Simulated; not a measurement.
# Cl2Ag5S4P, r2SCAN: a self-consistent calculation at fixed positions

Program: an electronic-structure code (development build), plane waves with its own PAW datasets. The cell is strained, with displaced atoms. It was generated, and needn't be a real material.

## Input

Lengths are in Å, energies in eV and positions fractional. Keys for the starting density, mixing and convergence are left out.

```yaml
crystal:
  lattice:
    - [-7.554591, -0.095997, 0.09818]
    - [-0.082927, -0.148887, 6.264575]
    - [0.030725, 5.5319, 2.999733]
  atoms:
    - { symbol: Cl, position: [0.527819, 0.302066, 0.618963] }
    - { symbol: Cl, position: [0.486106, 0.916867, 0.353103] }
    - { symbol: Ag, position: [0.804668, 0.702937, 0.356064] }
    - { symbol: Ag, position: [0.210688, 0.059892, 0.639524] }
    - { symbol: Ag, position: [0.231227, 0.6836, 0.387409] }
    - { symbol: Ag, position: [0.784144, 0.077523, 0.597109] }
    - { symbol: S, position: [0.981909, 0.091376, 0.320837] }
    - { symbol: S, position: [0.002939, 0.43087, 0.682494] }
    - { symbol: Ag, position: [0.519622, 0.388153, 0.008734] }
    - { symbol: S, position: [0.783239, 0.665907, 0.014635] }
    - { symbol: S, position: [0.225068, 0.608169, 0.020437] }
    - { symbol: P, position: [0.991963, 0.446366, 0.954682] }
kpoints:
  mp_grid: { grid: [3, 3, 3], shift: [0.5, 0.5, 0.0] }
magnetization:
  spin_polarized: false
scf:
  occupations: { method: fermi_dirac }
  lower_state_search: "off"
hamiltonian:
  pseudopotentials: { kind: paw }
  xc: r2scan
basis:
  ecutwfc: 500
```

## Result

- Free energy: -44571.5728 eV per cell, -3714.2977 eV per atom (its zero depends on the PAW datasets)
- Energy extrapolated to zero smearing: -44571.5728 eV per cell
- Valence electrons: 138
- k-points at the start of the run: 14
- Spin: not polarised

Electrons near each atom are the smooth valence density's integral over a sphere (radii in Å: Cl 1.28, Ag 1.40, S 1.32, P 1.39). The spheres may overlap, only waves up to 11 Å⁻¹ are summed, and the values aren't ionic charges.

| Atom | Electrons |
|---|---|
| Cl 1 | 6.24 |
| Cl 2 | 6.25 |
| Ag 3 | 18.13 |
| Ag 4 | 17.87 |
| Ag 5 | 18.02 |
| Ag 6 | 18.13 |
| S 7 | 5.40 |
| S 8 | 5.90 |
| Ag 9 | 17.88 |
| S 10 | 5.44 |
| S 11 | 5.36 |
| P 12 | 5.46 |

Long-wave Fourier components of the smooth valence density, as its integral over the cell times exp(-iG·r), in electrons:

| h k l | d, Å | Re | Im |
|---|---|---|---|
| 1 0 0 | 7.551 | 2.54 | 2.58 |
| 0 0 1 | 5.600 | -29.5 | -3.24 |
| 0 1 0 | 5.575 | -0.65 | 5.23 |
| 0 1 1 | 5.357 | 0.16 | 4.48 |
| 1 1 0 | 4.562 | 12.6 | 13.0 |
| 1 0 -1 | 4.552 | -21.3 | -0.36 |
| 1 0 1 | 4.446 | -13.7 | 3.01 |
| 1 -1 0 | 4.412 | 5.86 | -11.5 |
| 1 1 1 | 4.390 | 8.01 | 7.95 |
| 1 -1 -1 | 4.349 | 9.47 | -13.2 |
| 2 0 0 | 3.775 | -25.5 | 1.89 |
| 0 1 -1 | 3.275 | -57.4 | -26.1 |
| 2 1 0 | 3.178 | -27.9 | -26.7 |
| 2 0 -1 | 3.167 | 27.1 | -6.28 |

This state isn't known to be the ground state.
